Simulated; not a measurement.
# Mg2V4O8, r2SCAN: a self-consistent calculation at fixed positions

Program: an electronic-structure code (development build), plane waves with its own PAW datasets. The cell is a slab in vacuum. It was generated, and needn't be a real material.

## Input

Lengths are in Å, energies in eV and positions fractional. Keys for the starting density, mixing and convergence are left out.

```yaml
crystal:
  lattice:
    - [5.987538, 0.0, 0.0]
    - [-3.158312, 9.958959, 0.0]
    - [0.0, 0.0, 14.267625]
  atoms:
    - { symbol: Mg, position: [0.867591, 0.23089, 0.090574] }
    - { symbol: Mg, position: [0.047501, 0.583824, 0.130675] }
    - { symbol: V, position: [0.597711, 0.679268, 0.023582] }
    - { symbol: V, position: [0.950842, 0.908167, 0.112118] }
    - { symbol: V, position: [0.449739, 0.902402, 0.109792] }
    - { symbol: V, position: [0.430473, 0.404905, 0.109666] }
    - { symbol: O, position: [0.138357, 0.777146, 0.153291] }
    - { symbol: O, position: [0.174595, 0.279778, 0.158318] }
    - { symbol: O, position: [0.291354, 0.547721, 0.060643] }
    - { symbol: O, position: [0.632788, 0.783277, 0.143699] }
    - { symbol: O, position: [0.767275, 0.550494, 0.063286] }
    - { symbol: O, position: [0.765837, 0.029072, 0.068427] }
    - { symbol: O, position: [0.266917, 0.030242, 0.079336] }
    - { symbol: O, position: [0.612936, 0.275042, 0.164466] }
kpoints:
  mp_grid: { grid: [3, 2, 1], shift: [0.0, 0.0, 0.0] }
magnetization:
  spin_polarized: false
scf:
  occupations: { method: fermi_dirac }
  lower_state_search: "off"
hamiltonian:
  pseudopotentials: { kind: paw }
  xc: r2scan
basis:
  ecutwfc: 500
```

## Result

- Free energy: -20069.0920 eV per cell, -1433.5066 eV per atom (its zero depends on the PAW datasets)
- Energy extrapolated to zero smearing: -20068.8992 eV per cell
- Valence electrons: 120
- k-points at the start of the run: 4
- Spin: not polarised

Electrons near each atom are the smooth valence density's integral over a sphere (radii in Å: Mg 1.40, V 1.40, O 0.95). The spheres may overlap, only waves up to 11 Å⁻¹ are summed, and the values aren't ionic charges.

| Atom | Electrons |
|---|---|
| Mg 1 | 9.20 |
| Mg 2 | 9.68 |
| V 3 | 12.11 |
| V 4 | 12.20 |
| V 5 | 12.28 |
| V 6 | 12.24 |
| O 7 | 5.67 |
| O 8 | 5.60 |
| O 9 | 5.70 |
| O 10 | 5.68 |
| O 11 | 5.67 |
| O 12 | 5.66 |
| O 13 | 5.54 |
| O 14 | 5.50 |

Long-wave Fourier components of the smooth valence density, as its integral over the cell times exp(-iG·r), in electrons:

| h k l | d, Å | Re | Im |
|---|---|---|---|
| 0 0 1 | 14.268 | 91.4 | -68.1 |
| 0 1 0 | 9.959 | -1.42 | 14.4 |
| 0 1 1 | 8.166 | 2.23 | 11.9 |
| 0 1 -1 | 8.166 | -5.70 | 14.7 |
| 0 0 2 | 7.134 | 27.3 | -94.0 |
| 0 1 2 | 5.799 | 4.03 | 7.22 |
| 0 1 -2 | 5.799 | -9.80 | 12.5 |
| 1 -1 0 | 5.760 | 8.73 | 7.24 |
| 1 0 0 | 5.707 | -7.82 | 4.04 |
| 1 -1 1 | 5.341 | 9.16 | 7.60 |
| 1 -1 -1 | 5.341 | 8.70 | 8.74 |
| 1 0 1 | 5.299 | -9.75 | 6.01 |
| 1 0 -1 | 5.299 | -5.95 | 5.17 |
| 0 2 0 | 4.979 | -0.53 | 9.40 |

This state isn't known to be the ground state.
